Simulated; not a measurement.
# Nb2B2O8, a composed functional: a self-consistent calculation at fixed positions

Program: an electronic-structure code (development build), plane waves with its own PAW datasets. The cell is a slab in vacuum. It was generated, and needn't be a real material.

## Input

Lengths are in Å, energies in eV and positions fractional. Keys for the starting density, mixing and convergence are left out.

```yaml
crystal:
  lattice:
    - [5.230287, 0.0, 0.0]
    - [-1.442599, -5.025693, 0.0]
    - [0.0, 0.0, 17.076517]
  atoms:
    - { symbol: Nb, position: [0.811667, 0.706057, 0.034338] }
    - { symbol: Nb, position: [0.644228, 0.87181, 0.210299] }
    - { symbol: B, position: [0.410719, 0.094679, 0.091898] }
    - { symbol: B, position: [0.031055, 0.472841, 0.152392] }
    - { symbol: O, position: [0.160721, 0.99584, 0.051761] }
    - { symbol: O, position: [0.849913, 0.665347, 0.152172] }
    - { symbol: O, position: [0.530012, 0.348532, 0.046524] }
    - { symbol: O, position: [0.026798, 0.442223, 0.06349] }
    - { symbol: O, position: [0.282826, 0.576588, 0.200591] }
    - { symbol: O, position: [0.398602, 0.131136, 0.175924] }
    - { symbol: O, position: [0.925421, 0.222807, 0.197024] }
    - { symbol: O, position: [0.586694, 0.912, 0.089215] }
kpoints:
  mp_grid: { grid: [4, 4, 1], shift: [0.5, 0.5, 0.0] }
magnetization:
  spin_polarized: false
scf:
  occupations: { method: fermi_dirac }
  lower_state_search: "off"
hamiltonian:
  pseudopotentials: { kind: paw }
  xc: { exchange: r2scan, correlation: pbesol }
basis:
  ecutwfc: 500
```

## Result

- Free energy: -14016.5218 eV per cell, -1168.0435 eV per atom (its zero depends on the PAW datasets)
- Energy extrapolated to zero smearing: -14016.5208 eV per cell
- Valence electrons: 80
- k-points at the start of the run: 8
- Spin: not polarised

Electrons near each atom are the smooth valence density's integral over a sphere (radii in Å: Nb 1.40, B 1.15, O 0.95). The spheres may overlap, only waves up to 11 Å⁻¹ are summed, and the values aren't ionic charges.

| Atom | Electrons |
|---|---|
| Nb 1 | 11.41 |
| Nb 2 | 11.31 |
| B 3 | 4.93 |
| B 4 | 4.35 |
| O 5 | 5.81 |
| O 6 | 5.88 |
| O 7 | 5.76 |
| O 8 | 5.74 |
| O 9 | 5.73 |
| O 10 | 5.76 |
| O 11 | 5.78 |
| O 12 | 5.88 |

Long-wave Fourier components of the smooth valence density, as the integral over the cell of the density times exp(-iG·r), in electrons:

| h k l | d, Å | Re | Im |
|---|---|---|---|
| 0 0 1 | 17.076 | 51.5 | -49.7 |
| 0 0 2 | 8.538 | 1.91 | -49.1 |
| 0 0 3 | 5.692 | -13.4 | -15.6 |
| 1 0 0 | 5.027 | -1.18 | 11.1 |
| 0 1 0 | 5.026 | 2.45 | 8.62 |
| 1 0 1 | 4.823 | 7.34 | 10.4 |
| 1 0 -1 | 4.823 | -4.47 | 4.58 |
| 0 1 1 | 4.821 | 4.25 | 2.02 |
| 0 1 -1 | 4.821 | -5.01 | 9.32 |
| 1 0 2 | 4.332 | 10.4 | 2.45 |
| 1 0 -2 | 4.332 | -0.59 | 0.98 |
| 0 1 2 | 4.331 | -0.47 | -0.80 |
| 0 1 -2 | 4.331 | -8.39 | 3.08 |
| 0 0 4 | 4.269 | 5.64 | -0.32 |

This state isn't known to be the ground state.
